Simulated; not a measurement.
# CsF3Ni, r2SCAN: a self-consistent calculation at fixed positions

Program: an electronic-structure code (development build), plane waves with its own PAW datasets. The cell is a known structure type with other elements put in, at an estimated volume. It was generated, and needn't be a real material.

## Input

Lengths are in Å, energies in eV and positions fractional. Keys for the starting density, mixing and convergence are left out.

```yaml
crystal:
  lattice:
    - [4.19940438, 0.0, 0.0]
    - [0.0, 4.19940438, 0.0]
    - [0.0, 0.0, 4.19940438]
  atoms:
    - { symbol: Cs, position: [0.0, 0.0, 0.0] }
    - { symbol: F, position: [0.5, 0.5, 0.0] }
    - { symbol: F, position: [0.0, 0.5, 0.5] }
    - { symbol: F, position: [0.5, 0.0, 0.5] }
    - { symbol: Ni, position: [0.5, 0.5, 0.5] }
kpoints:
  mp_grid: { grid: [4, 4, 4], shift: [0.5, 0.5, 0.5] }
magnetization:
  spin_polarized: false
scf:
  occupations: { method: fermi_dirac }
  lower_state_search: "off"
hamiltonian:
  pseudopotentials: { kind: paw }
  xc: r2scan
basis:
  ecutwfc: 500
```

## Result

- Free energy: -13962.9222 eV per cell, -2792.5844 eV per atom (its zero depends on the PAW datasets)
- Energy extrapolated to zero smearing: -13962.8881 eV per cell
- Valence electrons: 48
- k-points at the start of the run: 4
- Spin: not polarised

Electrons near each atom are the smooth valence density's integral over a sphere (radii in Å: Cs 1.40, F 0.96, Ni 1.38). The spheres may overlap, only waves up to 11 Å⁻¹ are summed, and the values aren't ionic charges.

| Atom | Electrons |
|---|---|
| Cs 1 | 6.77 |
| F 2 | 6.70 |
| F 3 | 6.70 |
| F 4 | 6.70 |
| Ni 5 | 17.27 |

Long-wave Fourier components of the smooth valence density, as the integral over the cell of the density times exp(-iG·r), in electrons:

| h k l | d, Å | Re | Im |
|---|---|---|---|
| 0 0 1 | 4.199 | -16.4 | 0.00 |
| 0 1 0 | 4.199 | -16.4 | 0.00 |
| 1 0 0 | 4.199 | -16.4 | 0.00 |
| 0 1 1 | 2.969 | 10.8 | 0.00 |
| 0 1 -1 | 2.969 | 10.8 | 0.00 |
| 1 0 1 | 2.969 | 10.8 | 0.00 |
| 1 0 -1 | 2.969 | 10.8 | 0.00 |
| 1 1 0 | 2.969 | 10.8 | 0.00 |
| 1 -1 0 | 2.969 | 10.8 | 0.00 |
| 1 1 1 | 2.425 | 3.98 | 0.00 |
| 1 1 -1 | 2.425 | 3.98 | 0.00 |
| 1 -1 1 | 2.425 | 3.98 | 0.00 |
| 1 -1 -1 | 2.425 | 3.98 | 0.00 |
| 0 0 2 | 2.100 | 24.4 | 0.00 |

This state isn't known to be the ground state. Spin polarisation was switched off, and a magnetic state may lie much lower.
